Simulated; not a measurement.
# SrF6Cr, r2SCAN +U: a self-consistent calculation at fixed positions

Program: an electronic-structure code (development build), plane waves with its own PAW datasets. The cell is strained, with displaced atoms. It was generated, and needn't be a real material.

## Input

Lengths are in Å, energies in eV and positions fractional. Keys for the starting density, mixing and convergence are left out.

```yaml
crystal:
  lattice:
    - [3.629609, 2.096203, 2.336884]
    - [-3.629485, 2.095453, 2.337363]
    - [-0.000587, -4.193187, 2.338497]
  atoms:
    - { symbol: Sr, position: [0.499318, 0.492356, 0.520462] }
    - { symbol: F, position: [0.29017, 0.879163, 0.279744] }
    - { symbol: F, position: [0.232947, 0.234981, 0.87817] }
    - { symbol: F, position: [0.874783, 0.283905, 0.267526] }
    - { symbol: F, position: [0.713244, 0.14182, 0.745983] }
    - { symbol: F, position: [0.127494, 0.722868, 0.75825] }
    - { symbol: F, position: [0.724796, 0.741434, 0.127047] }
    - { symbol: Cr, position: [0.041655, 0.969187, 0.012399] }
kpoints:
  mp_grid: { grid: [4, 4, 4], shift: [0.5, 0.5, 0.5] }
magnetization:
  spin_polarized: true
scf:
  occupations: { method: fermi_dirac }
hamiltonian:
  pseudopotentials: { kind: paw }
  xc: r2scan
  hubbard:
    projectors: all-electron-ortho-atomic
    sites: [{ species: Cr, l: d, u: 7.49, j: 0.99 }]
basis:
  ecutwfc: 500
```

## Result

- Free energy: -11799.2612 eV per cell, -1474.9076 eV per atom (its zero depends on the PAW datasets)
- Energy extrapolated to zero smearing: -11799.2136 eV per cell
- Valence electrons: 66
- k-points at the start of the run: 32
- Spin: collinear
- Total spin moment of the cell: about 2.0 μB

Electrons near each atom are the smooth valence density's integral over a sphere (radii in Å: Sr 1.40, F 0.96, Cr 1.40). The spheres may overlap, only waves up to 11 Å⁻¹ are summed, and the values aren't ionic charges. The spin moments are the program's own, from other spheres that don't overlap.

| Atom | Electrons | Spin moment, μB |
|---|---|---|
| Sr 1 | 7.93 | 0.00 |
| F 2 | 6.79 | -0.02 |
| F 3 | 6.79 | -0.09 |
| F 4 | 6.64 | -0.22 |
| F 5 | 6.65 | -0.23 |
| F 6 | 6.83 | 0.01 |
| F 7 | 6.69 | -0.15 |
| Cr 8 | 15.02 | 2.04 |

Eigenvalues of the Hubbard occupation matrices (spin up; spin down):

- Cr 8 3d: 0.22 0.24 0.82 0.97 0.98; 0.07 0.08 0.09 0.20 0.23

Long-wave Fourier components of the smooth valence density, as its integral over the cell times exp(-iG·r), in electrons:

| h k l | d, Å | Re | Im |
|---|---|---|---|
| 0 0 1 | 4.683 | 11.8 | -0.02 |
| 0 1 0 | 4.681 | 10.8 | 1.34 |
| 1 0 0 | 4.681 | 9.67 | -2.97 |
| 1 0 -1 | 3.631 | 9.94 | -2.21 |
| 0 1 -1 | 3.630 | 9.12 | 3.54 |
| 1 -1 0 | 3.630 | 6.00 | -4.74 |
| 0 1 1 | 3.063 | 18.3 | 1.18 |
| 1 0 1 | 3.062 | 18.2 | -2.51 |
| 1 1 0 | 3.062 | 15.5 | -3.32 |
| 1 -1 -1 | 2.869 | 11.5 | -2.78 |
| 1 1 -1 | 2.869 | 14.0 | -1.92 |
| 1 -1 1 | 2.869 | 13.3 | -3.75 |
| 0 0 2 | 2.341 | -7.33 | 0.97 |
| 0 2 0 | 2.340 | -8.20 | 2.32 |

This state isn't known to be the ground state.
